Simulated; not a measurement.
# Pb2Ge4Zr2Se8, a composed functional: a self-consistent calculation at fixed positions

Program: an electronic-structure code (development build), plane waves with its own PAW datasets. The cell is a known structure type with other elements put in, at an estimated volume. It was generated, and needn't be a real material.

## Input

Lengths are in Å, energies in eV and positions fractional. Keys for the starting density, mixing and convergence are left out.

```yaml
crystal:
  lattice:
    - [0.0, 8.222843, 0.0]
    - [7.719471, -4.111421, 0.0]
    - [2.218719, 0.0, -6.438512]
  atoms:
    - { symbol: Pb, position: [0.6229, 0.0, 0.75] }
    - { symbol: Pb, position: [0.3771, 0.0, 0.25] }
    - { symbol: Ge, position: [0.62243, 0.49646, 0.77034] }
    - { symbol: Ge, position: [0.12597, 0.50354, 0.72966] }
    - { symbol: Ge, position: [0.37757, 0.50354, 0.22966] }
    - { symbol: Ge, position: [0.87403, 0.49646, 0.27034] }
    - { symbol: Zr, position: [0.1238, 0.0, 0.75] }
    - { symbol: Zr, position: [0.8762, 0.0, 0.25] }
    - { symbol: Se, position: [0.20439, 0.19976, 0.99685] }
    - { symbol: Se, position: [0.00463, 0.80024, 0.50315] }
    - { symbol: Se, position: [0.79561, 0.80024, 0.00315] }
    - { symbol: Se, position: [0.99537, 0.19976, 0.49685] }
    - { symbol: Se, position: [0.45327, 0.21782, 0.5321] }
    - { symbol: Se, position: [0.23545, 0.78218, 0.9679] }
    - { symbol: Se, position: [0.54673, 0.78218, 0.4679] }
    - { symbol: Se, position: [0.76455, 0.21782, 0.0321] }
kpoints:
  mp_grid: { grid: [3, 3, 3], shift: [0.0, 0.0, 0.5] }
magnetization:
  spin_polarized: false
scf:
  occupations: { method: fermi_dirac }
  lower_state_search: "off"
hamiltonian:
  pseudopotentials: { kind: paw }
  xc:
    exchange: { pbe: { weight: 1.0, kappa: 1.137, mu: 0.1481 } }
    correlation: pbe
basis:
  ecutwfc: 420
```

## Result

- Free energy: -92369.1377 eV per cell, -5773.0711 eV per atom (its zero depends on the PAW datasets)
- Energy extrapolated to zero smearing: -92368.9342 eV per cell
- Valence electrons: 236
- k-points at the start of the run: 10
- Spin: not polarised

Electrons near each atom are the smooth valence density's integral over a sphere (radii in Å: Pb 1.40, Ge 1.40, Zr 1.40, Se 1.40). The spheres may overlap, only waves up to 11 Å⁻¹ are summed, and the values aren't ionic charges.

| Atom | Electrons |
|---|---|
| Pb 1 | 11.93 |
| Pb 2 | 11.93 |
| Ge 3 | 12.29 |
| Ge 4 | 12.29 |
| Ge 5 | 12.29 |
| Ge 6 | 12.29 |
| Zr 7 | 10.18 |
| Zr 8 | 10.18 |
| Se 9 | 15.09 |
| Se 10 | 15.09 |
| Se 11 | 15.09 |
| Se 12 | 15.09 |
| Se 13 | 15.03 |
| Se 14 | 15.03 |
| Se 15 | 15.03 |
| Se 16 | 15.03 |

Long-wave Fourier components of the smooth valence density, as its integral over the cell times exp(-iG·r), in electrons:

| h k l | d, Å | Re | Im |
|---|---|---|---|
| 0 1 0 | 7.298 | 24.2 | 0.00 |
| 1 0 0 | 7.164 | 9.13 | 0.00 |
| 1 -1 0 | 7.164 | 9.13 | 0.00 |
| 1 0 1 | 5.222 | 9.85 | 0.00 |
| 1 -1 -1 | 5.222 | -9.85 | 0.00 |
| 1 -1 1 | 4.448 | 1.19 | 0.00 |
| 1 0 -1 | 4.448 | -1.19 | 0.00 |
| 1 1 0 | 4.187 | -0.71 | 0.00 |
| 1 -2 0 | 4.187 | -0.71 | 0.00 |
| 2 -1 0 | 4.111 | -5.94 | 0.00 |
| 1 1 1 | 4.071 | 3.59 | 0.00 |
| 1 -2 -1 | 4.071 | -3.59 | 0.00 |
| 0 2 0 | 3.649 | -9.78 | 0.00 |
| 2 0 0 | 3.582 | 1.24 | 0.00 |

This state isn't known to be the ground state.
